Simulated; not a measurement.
# LuRb2Cl6, PBE: a self-consistent calculation at fixed positions

Program: an electronic-structure code (development build), plane waves with its own PAW datasets. The cell is a known structure type with other elements put in, then strained and with its atoms displaced. It was generated, and needn't be a real material.

## Input

Lengths are in Å, energies in eV and positions fractional. Keys for the starting density, mixing and convergence are left out.

```yaml
crystal:
  lattice:
    - [0.034951, 5.232229, 5.039158]
    - [4.950119, 0.068808, 5.005301]
    - [4.859914, 5.108167, 0.159013]
  atoms:
    - { symbol: Lu, position: [0.006114, 0.002219, 0.991071] }
    - { symbol: Rb, position: [0.249891, 0.251038, 0.251495] }
    - { symbol: Rb, position: [0.744476, 0.742822, 0.756456] }
    - { symbol: Cl, position: [0.243298, 0.762718, 0.751522] }
    - { symbol: Cl, position: [0.770661, 0.235823, 0.752071] }
    - { symbol: Cl, position: [0.745176, 0.250125, 0.238279] }
    - { symbol: Cl, position: [0.242861, 0.75317, 0.253111] }
    - { symbol: Cl, position: [0.762762, 0.765004, 0.234985] }
    - { symbol: Cl, position: [0.238473, 0.220643, 0.77796] }
kpoints:
  mp_grid: { grid: [3, 3, 3], shift: [0.5, 0.0, 0.5] }
magnetization:
  spin_polarized: false
scf:
  occupations: { method: gaussian, width: 0.2542 }
  lower_state_search: "off"
hamiltonian:
  pseudopotentials: { kind: paw }
  xc: pbe
basis:
  ecutwfc: 420
```

## Result

- Free energy: -27759.1252 eV per cell, -3084.3472 eV per atom (its zero depends on the PAW datasets)
- Energy extrapolated to zero smearing: -27759.0026 eV per cell
- Valence electrons: 85
- k-points at the start of the run: 14
- Spin: not polarised

Electrons near each atom are the smooth valence density's integral over a sphere (radii in Å: Lu 1.40, Rb 1.40, Cl 1.28). The spheres may overlap, only waves up to 11 Å⁻¹ are summed, and the values aren't ionic charges.

| Atom | Electrons |
|---|---|
| Lu 1 | 23.48 |
| Rb 2 | 7.45 |
| Rb 3 | 7.45 |
| Cl 4 | 6.27 |
| Cl 5 | 6.26 |
| Cl 6 | 6.24 |
| Cl 7 | 6.21 |
| Cl 8 | 6.25 |
| Cl 9 | 6.34 |

Long-wave Fourier components of the smooth valence density, as its integral over the cell times exp(-iG·r), in electrons:

| h k l | d, Å | Re | Im |
|---|---|---|---|
| 1 1 1 | 5.857 | 24.6 | 0.10 |
| 1 0 0 | 5.798 | 23.8 | -0.89 |
| 0 1 0 | 5.754 | 24.4 | -0.23 |
| 0 0 1 | 5.613 | 24.0 | 1.16 |
| 1 0 1 | 5.133 | 19.4 | 1.40 |
| 1 1 0 | 4.939 | 19.6 | -2.17 |
| 0 1 1 | 4.886 | 19.3 | 1.31 |
| 2 1 1 | 3.629 | 20.5 | 0.82 |
| 1 -1 0 | 3.560 | 20.3 | -0.90 |
| 1 2 1 | 3.519 | 20.4 | -0.07 |
| 1 1 2 | 3.518 | 20.1 | 0.49 |
| 0 1 -1 | 3.492 | 20.3 | -2.63 |
| 1 0 -1 | 3.430 | 19.9 | -1.90 |
| 2 0 1 | 3.106 | 16.3 | -0.27 |

This state isn't known to be the ground state.
